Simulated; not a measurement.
# Ho4As4Se4, r2SCAN: a self-consistent calculation at fixed positions

Program: an electronic-structure code (development build), plane waves with its own PAW datasets. The cell is a known structure type with other elements put in, at an estimated volume. It was generated, and needn't be a real material.

## Input

Lengths are in Å, energies in eV and positions fractional. Keys for the starting density, mixing and convergence are left out.

```yaml
crystal:
  lattice:
    - [7.317557, 0.0, 0.0]
    - [0.0, 3.901182, 0.0]
    - [0.0, 0.0, 9.598612]
  atoms:
    - { symbol: Ho, position: [0.22492, 0.25, 0.34263] }
    - { symbol: Ho, position: [0.27508, 0.75, 0.84263] }
    - { symbol: Ho, position: [0.72492, 0.25, 0.15737] }
    - { symbol: Ho, position: [0.77508, 0.75, 0.65737] }
    - { symbol: As, position: [0.09161, 0.25, 0.03882] }
    - { symbol: As, position: [0.40839, 0.75, 0.53882] }
    - { symbol: As, position: [0.59161, 0.25, 0.46118] }
    - { symbol: As, position: [0.90839, 0.75, 0.96118] }
    - { symbol: Se, position: [0.0901, 0.25, 0.6496] }
    - { symbol: Se, position: [0.4099, 0.75, 0.1496] }
    - { symbol: Se, position: [0.5901, 0.25, 0.8504] }
    - { symbol: Se, position: [0.9099, 0.75, 0.3504] }
kpoints:
  mp_grid: { grid: [3, 5, 2], shift: [0.5, 0.0, 0.0] }
magnetization:
  spin_polarized: false
scf:
  occupations: { method: fermi_dirac, width: 0.0414 }
  lower_state_search: standard
hamiltonian:
  pseudopotentials: { kind: paw }
  xc: r2scan
basis:
  ecutwfc: 500
```

## Result

- Free energy: -86699.4200 eV per cell, -7224.9517 eV per atom (its zero depends on the PAW datasets)
- Energy extrapolated to zero smearing: -86699.1852 eV per cell
- Valence electrons: 208
- k-points at the start of the run: 12
- Spin: not polarised

Electrons near each atom are the smooth valence density's integral over a sphere (radii in Å: Ho 1.40, As 1.40, Se 1.40). The spheres may overlap, only waves up to 11 Å⁻¹ are summed, and the values aren't ionic charges.

| Atom | Electrons |
|---|---|
| Ho 1 | 18.85 |
| Ho 2 | 18.85 |
| Ho 3 | 18.85 |
| Ho 4 | 18.85 |
| As 5 | 14.19 |
| As 6 | 14.19 |
| As 7 | 14.19 |
| As 8 | 14.19 |
| Se 9 | 15.10 |
| Se 10 | 15.10 |
| Se 11 | 15.10 |
| Se 12 | 15.10 |

Long-wave Fourier components of the smooth valence density, as its integral over the cell times exp(-iG·r), in electrons:

| h k l | d, Å | Re | Im |
|---|---|---|---|
| 1 0 1 | 5.819 | 8.41 | 0.00 |
| 1 0 -1 | 5.819 | 8.41 | 0.00 |
| 0 0 2 | 4.799 | 0.70 | 0.00 |
| 1 0 2 | 4.013 | 19.6 | 0.00 |
| 1 0 -2 | 4.013 | -19.6 | 0.00 |
| 2 0 0 | 3.659 | -18.6 | 0.00 |
| 0 1 1 | 3.614 | -22.0 | 0.00 |
| 0 1 -1 | 3.614 | 22.0 | 0.00 |
| 2 0 1 | 3.419 | 10.0 | 0.00 |
| 2 0 -1 | 3.419 | -10.0 | 0.00 |
| 1 1 1 | 3.240 | 22.9 | 0.00 |
| 1 1 -1 | 3.240 | 22.9 | 0.00 |
| 1 -1 1 | 3.240 | -22.9 | 0.00 |
| 1 -1 -1 | 3.240 | -22.9 | 0.00 |

This state isn't known to be the ground state.
